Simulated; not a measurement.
# Sb2Se2I2, a composed functional: a self-consistent calculation at fixed positions

Program: an electronic-structure code (development build), plane waves with its own PAW datasets. The cell is a known structure type with other elements put in, then strained and with its atoms displaced. It was generated, and needn't be a real material.

## Input

Lengths are in Å, energies in eV and positions fractional. Keys for the starting density, mixing and convergence are left out.

```yaml
crystal:
  lattice:
    - [7.459486, 0.001025, 0.002988]
    - [0.405507, 5.878095, 3.877847]
    - [-1.159546, -0.998444, 3.873259]
  atoms:
    - { symbol: Sb, position: [0.748211, 0.443749, 0.645215] }
    - { symbol: Sb, position: [0.269969, 0.543864, 0.364543] }
    - { symbol: Se, position: [0.094534, 0.238852, 0.923555] }
    - { symbol: Se, position: [0.891147, 0.731443, 0.024201] }
    - { symbol: I, position: [0.567273, 0.221201, 0.095395] }
    - { symbol: I, position: [0.353015, 0.812432, 0.833159] }
kpoints:
  mp_grid: { grid: [3, 3, 5], shift: [0.0, 0.0, 0.5] }
magnetization:
  spin_polarized: false
scf:
  occupations: { method: fermi_dirac }
  lower_state_search: "off"
hamiltonian:
  pseudopotentials: { kind: paw }
  xc:
    exchange: { pbe: { weight: 1.0, kappa: 0.798, mu: 0.151 } }
    correlation: pbe
basis:
  ecutwfc: 420
```

## Result

- Free energy: -38610.5349 eV per cell, -6435.0892 eV per atom (its zero depends on the PAW datasets)
- Energy extrapolated to zero smearing: -38610.5289 eV per cell
- Valence electrons: 96
- k-points at the start of the run: 23
- Spin: not polarised

Electrons near each atom are the smooth valence density's integral over a sphere (radii in Å: Sb 1.40, Se 1.40, I 1.40). The spheres may overlap, only waves up to 11 Å⁻¹ are summed, and the values aren't ionic charges.

| Atom | Electrons |
|---|---|
| Sb 1 | 12.91 |
| Sb 2 | 12.86 |
| Se 3 | 14.81 |
| Se 4 | 14.76 |
| I 5 | 15.09 |
| I 6 | 15.09 |

Long-wave Fourier components of the smooth valence density, as its integral over the cell times exp(-iG·r), in electrons:

| h k l | d, Å | Re | Im |
|---|---|---|---|
| 1 0 0 | 7.081 | -1.04 | -4.68 |
| 0 1 0 | 6.660 | -17.1 | -1.94 |
| 1 1 0 | 5.269 | 2.55 | -0.98 |
| 1 -1 0 | 4.519 | -10.2 | -7.70 |
| 0 1 1 | 3.874 | 12.3 | 0.53 |
| 1 0 -1 | 3.872 | 7.22 | -2.78 |
| 0 0 1 | 3.783 | 25.8 | 7.84 |
| 1 -1 -1 | 3.782 | 3.82 | -3.75 |
| 2 0 0 | 3.541 | -8.03 | 5.19 |
| 2 1 0 | 3.345 | -22.7 | -12.8 |
| 0 2 0 | 3.330 | -25.3 | 0.79 |
| 1 2 0 | 3.208 | -7.63 | -3.39 |
| 1 1 1 | 3.113 | 19.6 | 4.39 |
| 2 0 -1 | 3.110 | 26.3 | 4.15 |

This state isn't known to be the ground state.
